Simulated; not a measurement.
# V2ZrSi2, r2SCAN: a self-consistent calculation at fixed positions

Program: an electronic-structure code (development build), plane waves with its own PAW datasets. The cell is a crystal's, with a point defect. It was generated, and needn't be a real material.

## Input

Lengths are in Å, energies in eV and positions fractional. Keys for the starting density, mixing and convergence are left out.

```yaml
crystal:
  lattice:
    - [3.598131, -0.023389, -0.015576]
    - [-0.023389, 3.610368, -0.014715]
    - [-0.030402, -0.028722, 7.135082]
  atoms:
    - { symbol: V, position: [0.030579, 0.02256, 0.003719] }
    - { symbol: V, position: [0.608899, 0.535039, 0.991063] }
    - { symbol: Zr, position: [0.519758, 0.940485, 0.662908] }
    - { symbol: Si, position: [0.416294, 0.021446, 0.26526] }
    - { symbol: Si, position: [0.968863, 0.531233, 0.771246] }
kpoints:
  mp_grid: { grid: [5, 5, 3], shift: [0.5, 0.5, 0.0] }
magnetization:
  spin_polarized: false
scf:
  occupations: { method: gaussian, width: 0.014 }
  lower_state_search: "off"
hamiltonian:
  pseudopotentials: { kind: paw }
  xc: r2scan
basis:
  ecutwfc: 500
```

## Result

- Free energy: -11305.0201 eV per cell, -2261.0040 eV per atom (its zero depends on the PAW datasets)
- Energy extrapolated to zero smearing: -11305.0196 eV per cell
- Valence electrons: 46
- k-points at the start of the run: 38
- Spin: not polarised

Electrons near each atom are the smooth valence density's integral over a sphere (radii in Å: V 1.40, Zr 1.40, Si 1.40). The spheres may overlap, only waves up to 11 Å⁻¹ are summed, and the values aren't ionic charges.

| Atom | Electrons |
|---|---|
| V 1 | 12.69 |
| V 2 | 12.80 |
| Zr 3 | 10.20 |
| Si 4 | 3.19 |
| Si 5 | 4.38 |

Long-wave Fourier components of the smooth valence density, as its integral over the cell times exp(-iG·r), in electrons:

| h k l | d, Å | Re | Im |
|---|---|---|---|
| 0 0 1 | 7.135 | 18.5 | 9.26 |
| 0 1 0 | 3.610 | 6.73 | 3.54 |
| 1 0 0 | 3.598 | -4.78 | 4.61 |
| 0 0 2 | 3.567 | 12.1 | -4.64 |
| 0 1 -1 | 3.232 | -0.54 | -2.24 |
| 1 0 -1 | 3.224 | 7.42 | 7.25 |
| 0 1 1 | 3.211 | -5.82 | 1.36 |
| 1 0 1 | 3.201 | 3.29 | -0.04 |
| 1 -1 0 | 2.565 | 8.54 | -2.11 |
| 0 1 -2 | 2.548 | -3.14 | 4.82 |
| 1 0 -2 | 2.544 | 3.88 | -0.19 |
| 1 1 0 | 2.532 | 5.48 | -9.50 |
| 0 1 2 | 2.527 | -0.56 | -5.56 |
| 1 0 2 | 2.522 | 3.27 | 6.32 |

This state isn't known to be the ground state.
